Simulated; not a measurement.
# Sc2Fe2O12Pb2TeMg, r2SCAN: a self-consistent calculation at fixed positions

Program: an electronic-structure code (development build), plane waves with its own PAW datasets. The cell is a stack of two films. It was generated, and needn't be a real material.

## Input

Lengths are in Å, energies in eV and positions fractional. Keys for the starting density, mixing and convergence are left out.

```yaml
crystal:
  lattice:
    - [5.188389, 0.046153, -0.057297]
    - [-2.552602, 4.82544, 0.126351]
    - [-0.104118, 0.197018, 9.586306]
  atoms:
    - { symbol: Sc, position: [0.866494, 0.986163, 0.144892], spin: 0.0 }
    - { symbol: Sc, position: [0.556744, 0.323961, 0.357214], spin: 0.0 }
    - { symbol: Fe, position: [0.551769, 0.358802, 0.062663], spin: 4.0 }
    - { symbol: Fe, position: [0.260526, 0.77314, 0.281635], spin: -4.0 }
    - { symbol: O, position: [0.017307, 0.713905, 0.115583], spin: 0.0 }
    - { symbol: O, position: [0.996644, 0.477628, 0.393071], spin: 0.0 }
    - { symbol: O, position: [0.5361, 0.604347, 0.226577], spin: 0.0 }
    - { symbol: O, position: [0.56963, 0.081891, 0.18375], spin: 0.0 }
    - { symbol: O, position: [0.140283, 0.268789, 0.029826], spin: 0.0 }
    - { symbol: O, position: [0.132022, 0.072125, 0.30143], spin: 0.0 }
    - { symbol: O, position: [0.212975, 0.343116, 0.541357], spin: 0.0 }
    - { symbol: O, position: [0.695095, 0.35515, 0.539094], spin: 0.0 }
    - { symbol: O, position: [0.85637, 0.667036, 0.774999], spin: 0.0 }
    - { symbol: O, position: [0.356393, 0.672471, 0.774542], spin: 0.0 }
    - { symbol: O, position: [0.898513, 0.179951, 0.766613], spin: 0.0 }
    - { symbol: O, position: [0.147428, 0.794287, 0.539231], spin: 0.0 }
    - { symbol: Pb, position: [0.729431, 0.863297, 0.521549], spin: 0.0 }
    - { symbol: Pb, position: [0.343135, 0.161192, 0.788712], spin: 0.0 }
    - { symbol: Te, position: [0.055927, 0.504706, 0.66153], spin: 0.0 }
    - { symbol: Mg, position: [0.673594, 0.852009, 0.898498], spin: 0.0 }
kpoints:
  mp_grid: { grid: [4, 4, 2], shift: [0.5, 0.5, 0.0] }
magnetization:
  spin_polarized: true
scf:
  occupations: { method: gaussian, width: 0.0114 }
hamiltonian:
  pseudopotentials: { kind: paw }
  xc: r2scan
basis:
  ecutwfc: 500
```

## Result

- Free energy: -52834.6885 eV per cell, -2641.7344 eV per atom (its zero depends on the PAW datasets)
- Energy extrapolated to zero smearing: -52834.6885 eV per cell
- Valence electrons: 180
- k-points at the start of the run: 16
- Spin: collinear
- Total spin moment of the cell: about 0.0 μB

Electrons near each atom are the smooth valence density's integral over a sphere (radii in Å: Sc 1.40, Fe 1.40, O 0.95, Pb 1.40, Te 1.40, Mg 1.40). The spheres may overlap, only waves up to 11 Å⁻¹ are summed, and the values aren't ionic charges. The spin moments are the program's own, from other spheres that don't overlap.

| Atom | Electrons | Spin moment, μB |
|---|---|---|
| Sc 1 | 10.92 | 0.00 |
| Sc 2 | 10.44 | -0.02 |
| Fe 3 | 15.52 | 3.14 |
| Fe 4 | 15.98 | -3.39 |
| O 5 | 5.64 | -0.15 |
| O 6 | 5.64 | 0.21 |
| O 7 | 5.75 | 0.01 |
| O 8 | 5.88 | 0.03 |
| O 9 | 5.68 | 0.13 |
| O 10 | 5.75 | -0.11 |
| O 11 | 5.73 | 0.04 |
| O 12 | 5.80 | 0.19 |
| O 13 | 5.71 | 0.01 |
| O 14 | 5.93 | 0.00 |
| O 15 | 5.87 | 0.00 |
| O 16 | 5.84 | -0.02 |
| Pb 17 | 11.81 | -0.01 |
| Pb 18 | 11.86 | 0.00 |
| Te 19 | 15.93 | 0.00 |
| Mg 20 | 9.39 | -0.01 |

Long-wave Fourier components of the smooth valence density, as its integral over the cell times exp(-iG·r), in electrons:

| h k l | d, Å | Re | Im |
|---|---|---|---|
| 0 0 1 | 9.579 | -6.58 | -7.98 |
| 0 1 0 | 4.845 | -6.68 | 0.54 |
| 0 0 2 | 4.789 | -16.9 | -13.2 |
| 1 0 0 | 4.608 | -0.41 | -1.89 |
| 1 -1 0 | 4.539 | -0.81 | -7.17 |
| 0 1 1 | 4.396 | 14.0 | -15.6 |
| 0 1 -1 | 4.254 | 6.29 | -0.07 |
| 1 -1 -1 | 4.165 | 31.8 | -3.45 |
| 1 0 -1 | 4.153 | -12.4 | -5.24 |
| 1 0 1 | 4.152 | -16.8 | 18.9 |
| 1 -1 1 | 4.041 | 4.81 | -2.15 |
| 0 1 2 | 3.478 | -10.8 | -4.08 |
| 1 -1 -2 | 3.360 | 16.2 | -0.89 |
| 0 1 -2 | 3.338 | -2.37 | -20.8 |

This state isn't known to be the ground state.
